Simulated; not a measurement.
# Sr2PdO3, PBE: a self-consistent calculation at fixed positions

Program: an electronic-structure code (development build), plane waves with its own PAW datasets. The cell is a known structure type with other elements put in, at an estimated volume. It was generated, and needn't be a real material.

## Input

Lengths are in Å, energies in eV and positions fractional. Keys for the starting density, mixing and convergence are left out.

```yaml
crystal:
  lattice:
    - [0.0, 0.0, 3.725355]
    - [0.0, -3.96211, 0.0]
    - [6.474845, 1.981055, -1.862677]
  atoms:
    - { symbol: Sr, position: [0.3539, 0.3539, 0.7078] }
    - { symbol: Sr, position: [0.6461, 0.6461, 0.2922] }
    - { symbol: Pd, position: [0.0, 0.0, 0.0] }
    - { symbol: O, position: [0.0, 0.5, 0.0] }
    - { symbol: O, position: [0.1519, 0.1519, 0.3038] }
    - { symbol: O, position: [0.8481, 0.8481, 0.6962] }
kpoints:
  mp_grid: { grid: [5, 5, 3], shift: [0.0, 0.5, 0.0] }
magnetization:
  spin_polarized: false
scf:
  occupations: { method: fermi_dirac }
  lower_state_search: "off"
hamiltonian:
  pseudopotentials: { kind: paw }
  xc: pbe
basis:
  ecutwfc: 420
```

## Result

- Free energy: -15768.2038 eV per cell, -2628.0340 eV per atom (its zero depends on the PAW datasets)
- Energy extrapolated to zero smearing: -15768.2016 eV per cell
- Valence electrons: 56
- k-points at the start of the run: 38
- Spin: not polarised

Electrons near each atom are the smooth valence density's integral over a sphere (radii in Å: Sr 1.40, Pd 1.40, O 0.95). The spheres may overlap, only waves up to 11 Å⁻¹ are summed, and the values aren't ionic charges.

| Atom | Electrons |
|---|---|
| Sr 1 | 8.07 |
| Sr 2 | 8.07 |
| Pd 3 | 17.85 |
| O 4 | 5.71 |
| O 5 | 5.64 |
| O 6 | 5.64 |

Long-wave Fourier components of the smooth valence density, as its integral over the cell times exp(-iG·r), in electrons:

| h k l | d, Å | Re | Im |
|---|---|---|---|
| 0 0 1 | 6.475 | 13.9 | 0.00 |
| 0 1 0 | 3.789 | 7.13 | 0.00 |
| 0 1 -1 | 3.789 | 7.13 | 0.00 |
| 1 0 0 | 3.580 | 16.9 | 0.00 |
| 1 0 -1 | 3.580 | 16.9 | 0.00 |
| 0 0 2 | 3.237 | 0.72 | 0.00 |
| 0 1 1 | 2.919 | 6.69 | 0.00 |
| 0 1 -2 | 2.919 | 6.69 | 0.00 |
| 1 0 1 | 2.820 | 14.8 | 0.00 |
| 1 0 -2 | 2.820 | 14.8 | 0.00 |
| 1 1 -1 | 2.714 | 23.0 | 0.00 |
| 1 -1 0 | 2.714 | 23.0 | 0.00 |
| 1 1 -2 | 2.503 | 1.28 | 0.00 |
| 1 1 0 | 2.503 | 1.28 | 0.00 |

This state isn't known to be the ground state.
